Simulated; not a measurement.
# Ge, a composed functional: a self-consistent calculation at fixed positions

Program: an electronic-structure code (development build), plane waves with its own PAW datasets. The system is an isolated atom, molecule or cluster in a periodic box.

## Input

Lengths are in Å, energies in eV and positions fractional. Keys for the starting density, mixing and convergence are left out.

```yaml
crystal:
  lattice:
    - [11.87059, 0.0, 0.0]
    - [0.0, 10.707454, 0.0]
    - [0.0, 0.0, 10.400137]
  atoms:
    - { symbol: Ge, position: [0.136658, 0.737098, 0.474002] }
kpoints:
  mp_grid: { grid: [1, 1, 1], shift: [0.0, 0.0, 0.0] }
magnetization:
  spin_polarized: false
scf:
  occupations: { method: fermi_dirac }
  lower_state_search: "off"
hamiltonian:
  pseudopotentials: { kind: paw }
  xc: { exchange: r2scan, correlation: pbe }
basis:
  ecutwfc: 500
```

## Result

- Free energy: -4297.2411 eV per cell, -4297.2411 eV per atom (its zero depends on the PAW datasets)
- Energy extrapolated to zero smearing: -4297.0501 eV per cell
- Valence electrons: 14
- k-points at the start of the run: 1
- Spin: not polarised

Electrons near each atom are the smooth valence density's integral over a sphere (radii in Å: Ge 1.40). The spheres may overlap, only waves up to 11 Å⁻¹ are summed, and the values aren't ionic charges.

| Atom | Electrons |
|---|---|
| Ge 1 | 12.31 |

Long-wave Fourier components of the smooth valence density, as its integral over the cell times exp(-iG·r), in electrons:

| h k l | d, Å | Re | Im |
|---|---|---|---|
| 1 0 0 | 11.871 | 8.85 | -10.2 |
| 0 1 0 | 10.707 | -1.09 | 13.4 |
| 0 0 1 | 10.400 | -13.2 | -2.18 |
| 1 1 0 | 7.951 | 9.14 | 9.28 |
| 1 -1 0 | 7.951 | -10.5 | -7.69 |
| 1 0 1 | 7.822 | -9.98 | 8.33 |
| 1 0 -1 | 7.822 | -6.78 | 11.1 |
| 0 1 1 | 7.460 | 3.12 | -12.5 |
| 0 1 -1 | 7.460 | -1.06 | -12.9 |
| 1 1 1 | 6.316 | -7.22 | -10.2 |
| 1 1 -1 | 6.316 | -10.1 | -7.38 |
| 1 -1 1 | 6.316 | 8.78 | 8.95 |
| 1 -1 -1 | 6.316 | 11.2 | 5.65 |
| 2 0 0 | 5.935 | -1.81 | -12.2 |

This state isn't known to be the ground state.
